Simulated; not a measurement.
# Zr3O12Ba4, r2SCAN: a self-consistent calculation at fixed positions

Program: an electronic-structure code (development build), plane waves with its own PAW datasets. The cell is a crystal's, with a point defect. It was generated, and needn't be a real material.

## Input

Lengths are in Å, energies in eV and positions fractional. Keys for the starting density, mixing and convergence are left out.

```yaml
crystal:
  lattice:
    - [4.18542535, 4.18542535, 0.0]
    - [-4.18542535, 4.18542535, 0.0]
    - [0.0, 0.0, 8.37085071]
  atoms:
    - { symbol: Zr, position: [0.0, 0.0, 0.5] }
    - { symbol: Zr, position: [0.5, 0.5, 0.0] }
    - { symbol: Zr, position: [0.5, 0.5, 0.5] }
    - { symbol: O, position: [0.266213904, 0.733786096, 0.0], spin: 0.1667 }
    - { symbol: O, position: [0.25, 0.75, 0.5] }
    - { symbol: O, position: [0.733786096, 0.266213904, 0.0], spin: 0.1667 }
    - { symbol: O, position: [0.75, 0.25, 0.5] }
    - { symbol: O, position: [0.266213904, 0.266213904, 0.0], spin: 0.1667 }
    - { symbol: O, position: [0.25, 0.25, 0.5] }
    - { symbol: O, position: [0.733786096, 0.733786096, 0.0], spin: 0.1667 }
    - { symbol: O, position: [0.75, 0.75, 0.5] }
    - { symbol: O, position: [0.0, 0.0, 0.266213904], spin: 0.1667 }
    - { symbol: O, position: [0.0, 0.0, 0.733786096], spin: 0.1667 }
    - { symbol: O, position: [0.5, 0.5, 0.25] }
    - { symbol: O, position: [0.5, 0.5, 0.75] }
    - { symbol: Ba, position: [0.5, 0.0, 0.25] }
    - { symbol: Ba, position: [0.5, 0.0, 0.75] }
    - { symbol: Ba, position: [0.0, 0.5, 0.25] }
    - { symbol: Ba, position: [0.0, 0.5, 0.75] }
kpoints:
  mp_grid: { grid: [3, 3, 2], shift: [0.5, 0.5, 0.0] }
magnetization:
  spin_polarized: true
scf:
  occupations: { method: fermi_dirac }
hamiltonian:
  pseudopotentials: { kind: paw }
  xc: r2scan
basis:
  ecutwfc: 500
total_charge: -3
```

## Result

- Free energy: -43262.6312 eV per cell, -2276.9806 eV per atom (its zero depends on the PAW datasets)
- Energy extrapolated to zero smearing: -43262.5743 eV per cell
- Valence electrons: 151
- k-points at the start of the run: 6
- Spin: collinear
- Total spin moment of the cell: about 1.0 μB

Electrons near each atom are the smooth valence density's integral over a sphere (radii in Å: Zr 1.40, O 0.95, Ba 1.40). The spheres may overlap, only waves up to 11 Å⁻¹ are summed, and the values aren't ionic charges. The spin moments are the program's own, from other spheres that don't overlap.

| Atom | Electrons | Spin moment, μB |
|---|---|---|
| Zr 1 | 10.91 | 0.00 |
| Zr 2 | 11.22 | 0.01 |
| Zr 3 | 10.55 | 0.00 |
| O 4 | 5.69 | 0.21 |
| O 5 | 5.81 | 0.00 |
| O 6 | 5.69 | 0.21 |
| O 7 | 5.81 | 0.00 |
| O 8 | 5.69 | 0.21 |
| O 9 | 5.81 | 0.00 |
| O 10 | 5.69 | 0.21 |
| O 11 | 5.81 | 0.00 |
| O 12 | 5.72 | 0.05 |
| O 13 | 5.72 | 0.05 |
| O 14 | 5.80 | 0.00 |
| O 15 | 5.80 | 0.00 |
| Ba 16 | 7.41 | 0.00 |
| Ba 17 | 7.41 | 0.00 |
| Ba 18 | 7.41 | 0.00 |
| Ba 19 | 7.41 | 0.00 |

Long-wave Fourier components of the smooth valence density, as its integral over the cell times exp(-iG·r), in electrons:

| h k l | d, Å | Re | Im |
|---|---|---|---|
| 0 0 1 | 8.371 | -11.5 | 0.00 |
| 0 1 0 | 5.919 | -11.6 | 0.00 |
| 1 0 0 | 5.919 | -11.6 | 0.00 |
| 0 1 1 | 4.833 | -12.0 | 0.00 |
| 0 1 -1 | 4.833 | -12.0 | 0.00 |
| 1 0 1 | 4.833 | -12.0 | 0.00 |
| 1 0 -1 | 4.833 | -12.0 | 0.00 |
| 0 0 2 | 4.185 | 23.6 | 0.00 |
| 1 1 0 | 4.185 | 23.7 | 0.00 |
| 1 -1 0 | 4.185 | 23.7 | 0.00 |
| 1 1 1 | 3.744 | -7.99 | 0.00 |
| 1 1 -1 | 3.744 | -7.99 | 0.00 |
| 1 -1 1 | 3.744 | -7.99 | 0.00 |
| 1 -1 -1 | 3.744 | -7.99 | 0.00 |

This state isn't known to be the ground state.
